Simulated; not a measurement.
# Pt2GeBr6, LDA: a self-consistent calculation at fixed positions

Program: an electronic-structure code (development build), plane waves with its own PAW datasets. The cell is a known structure type with other elements put in, then strained and with its atoms displaced. It was generated, and needn't be a real material.

## Input

Lengths are in Å, energies in eV and positions fractional. Keys for the starting density, mixing and convergence are left out.

```yaml
crystal:
  lattice:
    - [-0.000939, 4.99724, 4.990304]
    - [4.992445, 0.000971, 4.988394]
    - [4.991384, 4.994269, 0.002032]
  atoms:
    - { symbol: Pt, position: [0.251289, 0.267928, 0.247708] }
    - { symbol: Pt, position: [0.744466, 0.728111, 0.771717] }
    - { symbol: Ge, position: [0.98627, 0.005527, 0.007975] }
    - { symbol: Br, position: [0.788769, 0.226166, 0.221822] }
    - { symbol: Br, position: [0.244577, 0.743775, 0.235245] }
    - { symbol: Br, position: [0.231245, 0.775602, 0.75016] }
    - { symbol: Br, position: [0.763463, 0.213259, 0.748851] }
    - { symbol: Br, position: [0.235157, 0.214301, 0.775501] }
    - { symbol: Br, position: [0.765986, 0.765175, 0.235273] }
kpoints:
  mp_grid: { grid: [3, 3, 3], shift: [0.0, 0.0, 0.0] }
magnetization:
  spin_polarized: false
scf:
  occupations: { method: fermi_dirac, width: 0.0153 }
  lower_state_search: "off"
hamiltonian:
  pseudopotentials: { kind: paw }
  xc: lda
basis:
  ecutwfc: 420
```

## Result

- Free energy: -44860.6097 eV per cell, -4984.5122 eV per atom (its zero depends on the PAW datasets)
- Energy extrapolated to zero smearing: -44860.5954 eV per cell
- Valence electrons: 92
- k-points at the start of the run: 14
- Spin: not polarised

Electrons near each atom are the smooth valence density's integral over a sphere (radii in Å: Pt 1.40, Ge 1.40, Br 1.40). The spheres may overlap, only waves up to 11 Å⁻¹ are summed, and the values aren't ionic charges.

| Atom | Electrons |
|---|---|
| Pt 1 | 16.40 |
| Pt 2 | 16.40 |
| Ge 3 | 13.64 |
| Br 4 | 6.16 |
| Br 5 | 5.99 |
| Br 6 | 5.99 |
| Br 7 | 6.00 |
| Br 8 | 6.06 |
| Br 9 | 6.05 |

Long-wave Fourier components of the smooth valence density, as its integral over the cell times exp(-iG·r), in electrons:

| h k l | d, Å | Re | Im |
|---|---|---|---|
| 1 0 0 | 5.766 | 15.2 | 0.86 |
| 1 1 1 | 5.765 | 16.7 | 0.04 |
| 0 1 0 | 5.764 | 12.9 | -0.20 |
| 0 0 1 | 5.762 | 17.4 | -0.65 |
| 1 0 1 | 4.995 | -7.70 | 1.47 |
| 0 1 1 | 4.992 | -7.58 | 1.77 |
| 1 1 0 | 4.988 | -7.19 | -0.32 |
| 1 -1 0 | 3.532 | 28.0 | 2.37 |
| 2 1 1 | 3.531 | 27.7 | -1.08 |
| 1 1 2 | 3.530 | 27.8 | -5.26 |
| 1 2 1 | 3.529 | 27.3 | 0.40 |
| 1 0 -1 | 3.529 | 27.9 | 3.56 |
| 0 1 -1 | 3.528 | 27.4 | -0.03 |
| 2 0 1 | 3.013 | 9.83 | 1.10 |

This state isn't known to be the ground state.
